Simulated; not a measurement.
# RhAl, PBEsol with spin-orbit coupling: a self-consistent calculation at fixed positions

Program: an electronic-structure code (development build), plane waves with its own PAW datasets. The cell is a known structure type with other elements put in, at an estimated volume. It was generated, and needn't be a real material.

## Input

Lengths are in Å, energies in eV and positions fractional. Keys for the starting density, mixing and convergence are left out.

```yaml
crystal:
  lattice:
    - [0.0, 2.591085, 2.591085]
    - [2.591085, 0.0, 2.591085]
    - [2.591085, 2.591085, 0.0]
  atoms:
    - { symbol: Rh, position: [0.0, 0.0, 0.0] }
    - { symbol: Al, position: [0.5, 0.5, 0.5] }
kpoints:
  mp_grid: { grid: [6, 6, 6], shift: [0.0, 0.0, 0.0] }
magnetization:
  noncollinear: true
  spin_orbit: true
scf:
  occupations: { method: cold, width: 0.012 }
hamiltonian:
  pseudopotentials: { kind: paw_fr }
  xc: pbesol
basis:
  ecutwfc: 420
```

## Result

- Free energy: -6865.5033 eV per cell, -3432.7517 eV per atom (its zero depends on the PAW datasets)
- Energy extrapolated to zero smearing: -6865.5032 eV per cell
- Valence electrons: 20
- k-points at the start of the run: 16
- Spin: spinor wavefunctions, with every site's spin moment under 0.01 μB

Electrons near each atom are the smooth valence density's integral over a sphere (radii in Å: Rh 1.40, Al 1.40). The spheres may overlap, only waves up to 11 Å⁻¹ are summed, and the values aren't ionic charges.

| Atom | Electrons |
|---|---|
| Rh 1 | 16.23 |
| Al 2 | 2.17 |

Long-wave Fourier components of the smooth valence density, as its integral over the cell times exp(-iG·r), in electrons:

| h k l | d, Å | Re | Im |
|---|---|---|---|
| 0 0 1 | 2.992 | 10.2 | 0.00 |
| 0 1 0 | 2.992 | 10.2 | 0.00 |
| 1 0 0 | 2.992 | 10.2 | 0.00 |
| 1 1 1 | 2.992 | 10.2 | 0.00 |
| 0 1 1 | 2.591 | 9.44 | 0.00 |
| 1 0 1 | 2.591 | 9.44 | 0.00 |
| 1 1 0 | 2.591 | 9.44 | 0.00 |
| 0 1 -1 | 1.832 | 5.66 | 0.00 |
| 1 0 -1 | 1.832 | 5.66 | 0.00 |
| 1 1 2 | 1.832 | 5.66 | 0.00 |
| 1 2 1 | 1.832 | 5.66 | 0.00 |
| 1 -1 0 | 1.832 | 5.66 | 0.00 |
| 2 1 1 | 1.832 | 5.66 | 0.00 |
| 0 1 2 | 1.562 | 4.31 | 0.00 |

This state isn't known to be the ground state.
